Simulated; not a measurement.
# AgNMn3, LC-ωPBE: a self-consistent calculation at fixed positions

Program: an electronic-structure code (development build), plane waves with its own PAW datasets. The cell is strained, with displaced atoms. It was generated, and needn't be a real material.

## Input

Lengths are in Å, energies in eV and positions fractional. Keys for the starting density, mixing and convergence are left out.

```yaml
crystal:
  lattice:
    - [4.037153, 0.048452, -0.054768]
    - [0.048452, 4.058738, 0.003696]
    - [-0.054768, 0.003696, 4.104339]
  atoms:
    - { symbol: Ag, position: [0.036009, 0.95306, 0.98466], spin: 0.0 }
    - { symbol: "N", position: [0.513233, 0.492258, 0.475736], spin: 0.0 }
    - { symbol: Mn, position: [0.978603, 0.486968, 0.532597], spin: 4.5 }
    - { symbol: Mn, position: [0.481164, 0.994142, 0.486054], spin: 4.5 }
    - { symbol: Mn, position: [0.501936, 0.531709, 0.986924], spin: 4.5 }
kpoints:
  mp_grid: { grid: [5, 5, 5], shift: [0, 0, 0] }
magnetization:
  spin_polarized: true
scf:
  occupations: { method: fermi_dirac }
hamiltonian:
  pseudopotentials: { kind: paw }
  xc: lc_wpbe
basis:
  ecutwfc: 420
```

## Result

- Free energy: -19670.7300 eV per cell, -3934.1460 eV per atom (its zero depends on the PAW datasets)
- Energy extrapolated to zero smearing: -19670.7299 eV per cell
- Valence electrons: 69
- k-points at the start of the run: 63
- Spin: collinear
- Total spin moment of the cell: about 11.0 μB

Electrons near each atom are the smooth valence density's integral over a sphere (radii in Å: Ag 1.40, N 1.02, Mn 1.40). The spheres may overlap, only waves up to 11 Å⁻¹ are summed, and the values aren't ionic charges. The spin moments are the program's own, from other spheres that don't overlap.

| Atom | Electrons | Spin moment, μB |
|---|---|---|
| Ag 1 | 18.28 | 0.04 |
| N 2 | 5.10 | -0.17 |
| Mn 3 | 14.58 | 3.35 |
| Mn 4 | 14.49 | 3.52 |
| Mn 5 | 14.51 | 3.50 |

Long-wave Fourier components of the smooth valence density, as its integral over the cell times exp(-iG·r), in electrons:

| h k l | d, Å | Re | Im |
|---|---|---|---|
| 0 0 1 | 4.103 | -0.73 | 3.24 |
| 0 1 0 | 4.058 | -1.36 | 6.04 |
| 1 0 0 | 4.035 | -1.37 | -2.69 |
| 1 0 -1 | 2.917 | 5.41 | -6.85 |
| 1 1 0 | 2.896 | 5.58 | -5.14 |
| 0 1 1 | 2.889 | 4.51 | 4.05 |
| 0 1 -1 | 2.882 | 5.18 | 8.23 |
| 1 0 1 | 2.839 | 5.06 | 0.68 |
| 1 -1 0 | 2.828 | 3.54 | -5.95 |
| 1 1 -1 | 2.386 | 32.8 | 1.89 |
| 1 -1 -1 | 2.351 | 31.4 | -2.00 |
| 1 1 1 | 2.347 | 33.0 | 2.40 |
| 1 -1 1 | 2.306 | 31.5 | -1.71 |
| 0 0 2 | 2.052 | 32.8 | 1.86 |

This state isn't known to be the ground state.
